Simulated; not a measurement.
# AgI, r2SCAN with spin-orbit coupling: a self-consistent calculation at fixed positions

Program: an electronic-structure code (development build), plane waves with its own PAW datasets. The cell is a known structure type with other elements put in, at an estimated volume. It was generated, and needn't be a real material.

## Input

Lengths are in Å, energies in eV and positions fractional. Keys for the starting density, mixing and convergence are left out.

```yaml
crystal:
  lattice:
    - [0.0, 3.027329, 3.027329]
    - [3.027329, 0.0, 3.027329]
    - [3.027329, 3.027329, 0.0]
  atoms:
    - { symbol: Ag, position: [0.0, 0.0, 0.0] }
    - { symbol: I, position: [0.5, 0.5, 0.5] }
kpoints:
  mp_grid: { grid: [5, 5, 5], shift: [0.0, 0.0, 0.0] }
magnetization:
  noncollinear: true
  spin_orbit: true
scf:
  occupations: { method: fermi_dirac }
hamiltonian:
  pseudopotentials: { kind: paw_fr }
  xc: r2scan
basis:
  ecutwfc: 500
```

## Result

- Free energy: -15112.7897 eV per cell, -7556.3949 eV per atom (its zero depends on the PAW datasets)
- Energy extrapolated to zero smearing: -15112.7896 eV per cell
- Valence electrons: 36
- k-points at the start of the run: 10
- Spin: spinor wavefunctions, with every site's spin moment under 0.01 μB

Electrons near each atom are the smooth valence density's integral over a sphere (radii in Å: Ag 1.40, I 1.40). The spheres may overlap, only waves up to 11 Å⁻¹ are summed, and the values aren't ionic charges.

| Atom | Electrons |
|---|---|
| Ag 1 | 17.90 |
| I 2 | 15.13 |

Long-wave Fourier components of the smooth valence density, as its integral over the cell times exp(-iG·r), in electrons:

| h k l | d, Å | Re | Im |
|---|---|---|---|
| 0 0 1 | 3.496 | 2.54 | 0.00 |
| 0 1 0 | 3.496 | 2.54 | 0.00 |
| 1 0 0 | 3.496 | 2.54 | 0.00 |
| 1 1 1 | 3.496 | 2.54 | 0.00 |
| 0 1 1 | 3.027 | 22.9 | 0.00 |
| 1 0 1 | 3.027 | 22.9 | 0.00 |
| 1 1 0 | 3.027 | 22.9 | 0.00 |
| 1 -1 0 | 2.141 | 16.3 | 0.00 |
| 0 1 -1 | 2.141 | 16.3 | 0.00 |
| 1 0 -1 | 2.141 | 16.3 | 0.00 |
| 1 2 1 | 2.141 | 16.3 | 0.00 |
| 2 1 1 | 2.141 | 16.3 | 0.00 |
| 1 1 2 | 2.141 | 16.3 | 0.00 |
| 0 1 2 | 1.825 | 1.72 | 0.00 |

This state isn't known to be the ground state.
